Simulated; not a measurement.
# Nb2YTaO6, PBE0: a self-consistent calculation at fixed positions

Program: an electronic-structure code (development build), plane waves with its own PAW datasets. The cell is a known structure type with other elements put in, at an estimated volume. It was generated, and needn't be a real material.

## Input

Lengths are in Å, energies in eV and positions fractional. Keys for the starting density, mixing and convergence are left out.

```yaml
crystal:
  lattice:
    - [0.0, 3.763444, 3.763444]
    - [3.763444, 0.0, 3.763444]
    - [3.763444, 3.763444, 0.0]
  atoms:
    - { symbol: Nb, position: [0.25, 0.25, 0.25] }
    - { symbol: Nb, position: [0.75, 0.75, 0.75] }
    - { symbol: "Y", position: [0.5, 0.5, 0.5] }
    - { symbol: Ta, position: [0.0, 0.0, 0.0] }
    - { symbol: O, position: [0.763, 0.237, 0.237] }
    - { symbol: O, position: [0.237, 0.763, 0.237] }
    - { symbol: O, position: [0.237, 0.763, 0.763] }
    - { symbol: O, position: [0.763, 0.237, 0.763] }
    - { symbol: O, position: [0.237, 0.237, 0.763] }
    - { symbol: O, position: [0.763, 0.763, 0.237] }
kpoints:
  mp_grid: { grid: [3, 3, 3], shift: [0, 0, 0] }
magnetization:
  spin_polarized: false
scf:
  occupations: { method: fermi_dirac, width: 0.0442 }
hamiltonian:
  pseudopotentials: { kind: paw }
  xc: pbe0
basis:
  ecutwfc: 420
```

## Result

The hybrid ran on the mesh above. Its free energy and density were then corrected to a 4×4×4 mesh, by adding the change that a PBE run showed between the two meshes.

- Free energy: -26284.8905 eV per cell, -2628.4891 eV per atom (its zero depends on the PAW datasets)
- Valence electrons: 86
- k-points at the start of the run: 4
- Spin: not polarised

Electrons near each atom are the smooth valence density's integral over a sphere (radii in Å: Nb 1.40, Y 1.40, Ta 1.40, O 0.95). The spheres may overlap, only waves up to 11 Å⁻¹ are summed, and the values aren't ionic charges.

| Atom | Electrons |
|---|---|
| Nb 1 | 10.96 |
| Nb 2 | 10.96 |
| Y 3 | 10.53 |
| Ta 4 | 14.57 |
| O 5 | 6.00 |
| O 6 | 6.00 |
| O 7 | 6.00 |
| O 8 | 6.00 |
| O 9 | 6.00 |
| O 10 | 6.00 |

Long-wave Fourier components of the smooth valence density, as its integral over the cell times exp(-iG·r), in electrons:

| h k l | d, Å | Re | Im |
|---|---|---|---|
| 0 0 1 | 4.346 | 4.07 | 0.00 |
| 0 1 0 | 4.346 | 4.07 | 0.00 |
| 1 0 0 | 4.346 | 4.07 | 0.00 |
| 1 1 1 | 4.346 | 4.07 | 0.00 |
| 0 1 1 | 3.763 | 8.52 | 0.00 |
| 1 0 1 | 3.763 | 8.52 | 0.00 |
| 1 1 0 | 3.763 | 8.52 | 0.00 |
| 1 2 1 | 2.661 | 13.9 | 0.00 |
| 2 1 1 | 2.661 | 13.9 | 0.00 |
| 0 1 -1 | 2.661 | 13.9 | 0.00 |
| 1 0 -1 | 2.661 | 13.9 | 0.00 |
| 1 1 2 | 2.661 | 13.9 | 0.00 |
| 1 -1 0 | 2.661 | 13.9 | 0.00 |
| 1 2 2 | 2.269 | 0.20 | 0.00 |

This state isn't known to be the ground state.
